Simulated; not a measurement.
# O6CoReSr, a composed functional: a self-consistent calculation at fixed positions

Program: an electronic-structure code (development build), plane waves with its own PAW datasets. The cell is a crystal's, with a point defect. It was generated, and needn't be a real material.

## Input

Lengths are in Å, energies in eV and positions fractional. Keys for the starting density, mixing and convergence are left out.

```yaml
crystal:
  lattice:
    - [-0.040297, 5.700322, 0.018229]
    - [5.50902, -0.040297, 0.001628]
    - [2.733198, 2.816984, -3.748859]
  atoms:
    - { symbol: O, position: [0.239372, 0.289758, 0.996911] }
    - { symbol: O, position: [0.288474, 0.782112, 0.996848] }
    - { symbol: O, position: [0.771766, 0.703908, 0.000123] }
    - { symbol: O, position: [0.705665, 0.222687, 0.021849] }
    - { symbol: Co, position: [0.000716, 0.99355, 0.00018] }
    - { symbol: Re, position: [0.490241, 0.486532, 0.009974] }
    - { symbol: Sr, position: [0.246437, 0.760881, 0.495311] }
    - { symbol: O, position: [0.260738, 0.267451, 0.474687] }
    - { symbol: O, position: [0.748921, 0.744413, 0.52312] }
kpoints:
  mp_grid: { grid: [4, 4, 5], shift: [0.0, 0.0, 0.5] }
magnetization:
  spin_polarized: false
scf:
  occupations: { method: fermi_dirac }
  lower_state_search: "off"
hamiltonian:
  pseudopotentials: { kind: paw }
  xc: { exchange: r2scan, correlation: pbe }
basis:
  ecutwfc: 500
```

## Result

- Free energy: -22976.4260 eV per cell, -2552.9362 eV per atom (its zero depends on the PAW datasets)
- Energy extrapolated to zero smearing: -22976.4178 eV per cell
- Valence electrons: 78
- k-points at the start of the run: 42
- Spin: not polarised

Electrons near each atom are the smooth valence density's integral over a sphere (radii in Å: O 0.95, Co 1.39, Re 1.40, Sr 1.40). The spheres may overlap, only waves up to 11 Å⁻¹ are summed, and the values aren't ionic charges.

| Atom | Electrons |
|---|---|
| O 1 | 5.76 |
| O 2 | 5.69 |
| O 3 | 5.71 |
| O 4 | 5.72 |
| Co 5 | 16.66 |
| Re 6 | 15.03 |
| Sr 7 | 8.03 |
| O 8 | 5.87 |
| O 9 | 5.78 |

Long-wave Fourier components of the smooth valence density, as its integral over the cell times exp(-iG·r), in electrons:

| h k l | d, Å | Re | Im |
|---|---|---|---|
| 1 0 0 | 4.556 | 1.64 | -7.38 |
| 1 0 1 | 4.527 | 1.24 | 6.60 |
| 0 1 0 | 4.445 | 2.48 | 6.22 |
| 0 1 1 | 4.442 | 0.91 | -6.29 |
| 1 -1 0 | 3.990 | 27.2 | -2.26 |
| 1 1 1 | 3.933 | 27.1 | 0.32 |
| 0 0 1 | 3.759 | 27.4 | -1.36 |
| 2 0 1 | 2.850 | 16.1 | 0.90 |
| 0 2 1 | 2.754 | 16.1 | 1.09 |
| 1 -1 -1 | 2.742 | 14.2 | -1.30 |
| 1 -1 1 | 2.730 | 14.0 | -0.91 |
| 1 1 0 | 2.724 | 13.8 | 2.06 |
| 1 1 2 | 2.710 | 14.3 | 0.08 |
| 2 -1 0 | 2.416 | 10.4 | 2.46 |

This state isn't known to be the ground state.
